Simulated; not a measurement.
# Cl8YbLi6, PBE: a self-consistent calculation at fixed positions

Program: an electronic-structure code (development build), plane waves with its own PAW datasets. The cell is disordered. It was generated, and needn't be a real material.

## Input

Lengths are in Å, energies in eV and positions fractional. Keys for the starting density, mixing and convergence are left out.

```yaml
crystal:
  lattice:
    - [7.659437, -0.569345, -0.615514]
    - [-0.687348, 6.250674, -1.277657]
    - [0.094671, -0.306049, 6.467431]
  atoms:
    - { symbol: Cl, position: [0.568023, 0.734716, 0.258448] }
    - { symbol: Cl, position: [0.575223, 0.916608, 0.730276] }
    - { symbol: Yb, position: [0.466564, 0.231628, 0.124169] }
    - { symbol: Li, position: [0.322869, 0.593916, 0.493067] }
    - { symbol: Li, position: [0.002878, 0.508634, 0.683114] }
    - { symbol: Li, position: [0.089053, 0.907737, 0.523545] }
    - { symbol: Li, position: [0.744255, 0.132088, 0.473305] }
    - { symbol: Li, position: [0.412739, 0.222694, 0.618304] }
    - { symbol: Li, position: [0.061095, 0.220993, 0.275576] }
    - { symbol: Cl, position: [0.93584, 0.161074, 0.843395] }
    - { symbol: Cl, position: [0.824941, 0.531219, 0.32166] }
    - { symbol: Cl, position: [0.772206, 0.938531, 0.060898] }
    - { symbol: Cl, position: [0.119676, 0.90628, 0.942389] }
    - { symbol: Cl, position: [0.369064, 0.591081, 0.907958] }
    - { symbol: Cl, position: [0.123329, 0.623745, 0.149345] }
kpoints:
  mp_grid: { grid: [3, 3, 3], shift: [0.0, 0.5, 0.0] }
magnetization:
  spin_polarized: false
scf:
  occupations: { method: fermi_dirac }
  lower_state_search: "off"
hamiltonian:
  pseudopotentials: { kind: paw }
  xc: pbe
basis:
  ecutwfc: 420
```

## Result

- Free energy: -23667.8045 eV per cell, -1577.8536 eV per atom (its zero depends on the PAW datasets)
- Energy extrapolated to zero smearing: -23667.6510 eV per cell
- Valence electrons: 98
- k-points at the start of the run: 14
- Spin: not polarised

Electrons near each atom are the smooth valence density's integral over a sphere (radii in Å: Cl 1.28, Yb 1.40, Li 1.40). The spheres may overlap, only waves up to 11 Å⁻¹ are summed, and the values aren't ionic charges.

| Atom | Electrons |
|---|---|
| Cl 1 | 6.25 |
| Cl 2 | 6.22 |
| Yb 3 | 21.86 |
| Li 4 | 2.54 |
| Li 5 | 2.43 |
| Li 6 | 2.40 |
| Li 7 | 2.49 |
| Li 8 | 2.47 |
| Li 9 | 2.50 |
| Cl 10 | 6.23 |
| Cl 11 | 6.18 |
| Cl 12 | 6.23 |
| Cl 13 | 6.27 |
| Cl 14 | 6.22 |
| Cl 15 | 6.22 |

Long-wave Fourier components of the smooth valence density, as its integral over the cell times exp(-iG·r), in electrons:

| h k l | d, Å | Re | Im |
|---|---|---|---|
| 1 0 0 | 7.559 | -14.9 | -1.67 |
| 0 0 1 | 6.240 | 24.0 | -15.9 |
| 0 1 0 | 6.113 | 5.59 | -6.92 |
| 1 -1 0 | 5.248 | -0.78 | -4.06 |
| 1 0 -1 | 5.085 | -10.7 | -17.5 |
| 0 1 -1 | 5.078 | 13.6 | -16.6 |
| 1 0 1 | 4.579 | -6.00 | 4.46 |
| 1 1 0 | 4.376 | -1.86 | 19.1 |
| 1 -1 1 | 4.350 | -12.9 | -9.14 |
| 1 1 -1 | 4.092 | -5.74 | 7.84 |
| 0 1 1 | 3.889 | -0.61 | 0.52 |
| 2 0 0 | 3.780 | 20.6 | 4.16 |
| 1 -1 -1 | 3.749 | 20.7 | -3.90 |
| 2 -1 0 | 3.517 | -13.8 | 8.04 |

This state isn't known to be the ground state.
